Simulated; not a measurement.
# Sb3Pb, a composed functional: a self-consistent calculation at fixed positions

Program: an electronic-structure code (development build), plane waves with its own PAW datasets. The cell is a known structure type with other elements put in, at an estimated volume. It was generated, and needn't be a real material.

## Input

Lengths are in Å, energies in eV and positions fractional. Keys for the starting density, mixing and convergence are left out.

```yaml
crystal:
  lattice:
    - [4.819529, 0.0, 0.0]
    - [0.0, 4.819529, 0.0]
    - [0.0, 0.0, 4.819529]
  atoms:
    - { symbol: Sb, position: [0.0, 0.5, 0.5] }
    - { symbol: Sb, position: [0.5, 0.0, 0.5] }
    - { symbol: Sb, position: [0.5, 0.5, 0.0] }
    - { symbol: Pb, position: [0.0, 0.0, 0.0] }
kpoints:
  mp_grid: { grid: [2, 2, 2], shift: [0, 0, 0] }
magnetization:
  spin_polarized: false
scf:
  occupations: { method: cold, width: 0.0733 }
hamiltonian:
  pseudopotentials: { kind: paw }
  xc: { exchange: pbe, correlation: pbe, exx: { coeff: 0.328 } }
basis:
  ecutwfc: 420
```

## Result

The hybrid ran on the mesh above. Its free energy and density were then corrected to a 4×4×4 mesh, by adding the change that a PBE run showed between the two meshes.

- Free energy: -31373.1602 eV per cell, -7843.2900 eV per atom (its zero depends on the PAW datasets)
- Valence electrons: 59
- k-points at the start of the run: 4
- Spin: not polarised

Electrons near each atom are the smooth valence density's integral over a sphere (radii in Å: Sb 1.40, Pb 1.40). The spheres may overlap, only waves up to 11 Å⁻¹ are summed, and the values aren't ionic charges.

| Atom | Electrons |
|---|---|
| Sb 1 | 12.91 |
| Sb 2 | 12.91 |
| Sb 3 | 12.91 |
| Pb 4 | 11.89 |

Long-wave Fourier components of the smooth valence density, as its integral over the cell times exp(-iG·r), in electrons:

| h k l | d, Å | Re | Im |
|---|---|---|---|
| 0 0 1 | 4.819 | -1.24 | 0.00 |
| 0 1 0 | 4.819 | -1.24 | 0.00 |
| 1 0 0 | 4.819 | -1.24 | 0.00 |
| 0 1 1 | 3.408 | -1.37 | 0.00 |
| 0 1 -1 | 3.408 | -1.37 | 0.00 |
| 1 0 1 | 3.408 | -1.37 | 0.00 |
| 1 0 -1 | 3.408 | -1.37 | 0.00 |
| 1 1 0 | 3.408 | -1.37 | 0.00 |
| 1 -1 0 | 3.408 | -1.37 | 0.00 |
| 1 1 1 | 2.783 | 31.6 | 0.00 |
| 1 1 -1 | 2.783 | 31.6 | 0.00 |
| 1 -1 1 | 2.783 | 31.6 | 0.00 |
| 1 -1 -1 | 2.783 | 31.6 | 0.00 |
| 0 0 2 | 2.410 | 27.3 | 0.00 |

This state isn't known to be the ground state.
